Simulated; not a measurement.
# Mo2Hg3Cd, r2SCAN: a self-consistent calculation at fixed positions

Program: an electronic-structure code (development build), plane waves with its own PAW datasets. The cell is a crystal's, with a point defect. It was generated, and needn't be a real material.

## Input

Lengths are in Å, energies in eV and positions fractional. Keys for the starting density, mixing and convergence are left out.

```yaml
crystal:
  lattice:
    - [0.014821, 3.562327, 0.002818]
    - [4.796115, -1.760802, -0.017039]
    - [-0.764671, 1.772048, -7.311597]
  atoms:
    - { symbol: Mo, position: [0.88405, 0.448532, 0.724305] }
    - { symbol: Mo, position: [0.227472, 0.573616, 0.302912] }
    - { symbol: Hg, position: [0.127749, 0.218187, 0.995086] }
    - { symbol: Hg, position: [0.761975, 0.703504, 0.087291] }
    - { symbol: Hg, position: [0.602584, 0.782836, 0.598081] }
    - { symbol: Cd, position: [0.408093, 0.179447, 0.386154] }
kpoints:
  mp_grid: { grid: [6, 4, 3], shift: [0.0, 0.0, 0.0] }
magnetization:
  spin_polarized: false
scf:
  occupations: { method: fermi_dirac }
  lower_state_search: "off"
hamiltonian:
  pseudopotentials: { kind: paw }
  xc: r2scan
basis:
  ecutwfc: 500
```

## Result

- Free energy: -59678.1311 eV per cell, -9946.3552 eV per atom (its zero depends on the PAW datasets)
- Energy extrapolated to zero smearing: -59678.0147 eV per cell
- Valence electrons: 108
- k-points at the start of the run: 38
- Spin: not polarised

Electrons near each atom are the smooth valence density's integral over a sphere (radii in Å: Mo 1.40, Hg 1.40, Cd 1.40). The spheres may overlap, only waves up to 11 Å⁻¹ are summed, and the values aren't ionic charges.

| Atom | Electrons |
|---|---|
| Mo 1 | 12.41 |
| Mo 2 | 13.04 |
| Hg 3 | 18.74 |
| Hg 4 | 19.13 |
| Hg 5 | 18.79 |
| Cd 6 | 18.89 |

Long-wave Fourier components of the smooth valence density, as its integral over the cell times exp(-iG·r), in electrons:

| h k l | d, Å | Re | Im |
|---|---|---|---|
| 0 0 1 | 7.316 | -1.13 | -10.0 |
| 0 1 0 | 4.779 | -10.9 | 1.89 |
| 0 1 -1 | 4.201 | -1.28 | -3.79 |
| 0 1 1 | 3.826 | -6.64 | -5.67 |
| 0 0 2 | 3.658 | 11.8 | -7.70 |
| 1 0 0 | 3.289 | -4.92 | 1.13 |
| 1 -1 1 | 3.270 | 9.51 | -5.06 |
| 1 0 1 | 3.237 | 10.6 | 9.31 |
| 1 -1 0 | 3.223 | 18.7 | 4.03 |
| 0 1 -2 | 3.059 | -17.4 | -9.71 |
| 1 0 -1 | 2.809 | 37.2 | -3.12 |
| 1 -1 2 | 2.794 | 39.9 | -8.33 |
| 0 1 2 | 2.772 | 43.7 | -0.03 |
| 1 0 2 | 2.713 | 27.8 | -3.74 |

This state isn't known to be the ground state.
